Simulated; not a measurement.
# ZnAgF3CoI2, PBEsol: a self-consistent calculation at fixed positions

Program: an electronic-structure code (development build), plane waves with its own PAW datasets. The cell is a stack of two films. It was generated, and needn't be a real material.

## Input

Lengths are in Å, energies in eV and positions fractional. Keys for the starting density, mixing and convergence are left out.

```yaml
crystal:
  lattice:
    - [6.057866, -0.084822, 0.080225]
    - [-0.054797, 3.844554, -0.087876]
    - [0.088009, -0.149226, 6.830224]
  atoms:
    - { symbol: Zn, position: [0.011633, 0.869873, 0.307474] }
    - { symbol: Ag, position: [0.50473, 0.31288, 0.285643] }
    - { symbol: F, position: [0.272316, 0.85807, 0.094195] }
    - { symbol: F, position: [0.007903, 0.305173, 0.279451] }
    - { symbol: F, position: [0.75082, 0.798876, 0.05987] }
    - { symbol: Co, position: [0.4086, 0.30891, 0.891219] }
    - { symbol: I, position: [0.662209, 0.824714, 0.707256] }
    - { symbol: I, position: [0.161179, 0.322492, 0.529019] }
kpoints:
  mp_grid: { grid: [3, 5, 3], shift: [0.5, 0.5, 0.5] }
magnetization:
  spin_polarized: true
scf:
  occupations: { method: fermi_dirac }
hamiltonian:
  pseudopotentials: { kind: paw }
  xc: pbesol
basis:
  ecutwfc: 420
```

## Result

- Free energy: -33155.6686 eV per cell, -4144.4586 eV per atom (its zero depends on the PAW datasets)
- Energy extrapolated to zero smearing: -33155.5899 eV per cell
- Valence electrons: 103
- k-points at the start of the run: 23
- Spin: collinear
- Total spin moment of the cell: about 2.7 μB

Electrons near each atom are the smooth valence density's integral over a sphere (radii in Å: Zn 1.40, Ag 1.40, F 0.96, Co 1.39, I 1.40). The spheres may overlap, only waves up to 11 Å⁻¹ are summed, and the values aren't ionic charges. The spin moments are the program's own, from other spheres that don't overlap.

| Atom | Electrons | Spin moment, μB |
|---|---|---|
| Zn 1 | 12.04 | 0.00 |
| Ag 2 | 17.87 | 0.01 |
| F 3 | 6.62 | 0.02 |
| F 4 | 6.90 | 0.02 |
| F 5 | 6.59 | 0.03 |
| Co 6 | 15.90 | 2.19 |
| I 7 | 15.03 | 0.10 |
| I 8 | 15.36 | 0.02 |

Long-wave Fourier components of the smooth valence density, as its integral over the cell times exp(-iG·r), in electrons:

| h k l | d, Å | Re | Im |
|---|---|---|---|
| 0 0 1 | 6.823 | -3.69 | -12.6 |
| 1 0 0 | 6.055 | -13.6 | -8.84 |
| 1 0 1 | 4.587 | -21.9 | -9.90 |
| 1 0 -1 | 4.473 | -10.7 | 15.6 |
| 0 1 0 | 3.841 | -0.38 | -14.6 |
| 0 1 -1 | 3.412 | 10.7 | 8.42 |
| 0 0 2 | 3.412 | -14.4 | 7.74 |
| 0 1 1 | 3.285 | -3.00 | 7.35 |
| 1 -1 0 | 3.284 | 31.2 | -4.41 |
| 1 1 0 | 3.204 | -15.6 | 21.0 |
| 2 0 0 | 3.027 | 11.9 | -7.62 |
| 1 -1 1 | 3.021 | -19.2 | -7.88 |
| 1 0 2 | 3.005 | 14.5 | -21.2 |
| 1 0 -2 | 2.941 | 0.17 | -7.36 |

This state isn't known to be the ground state.
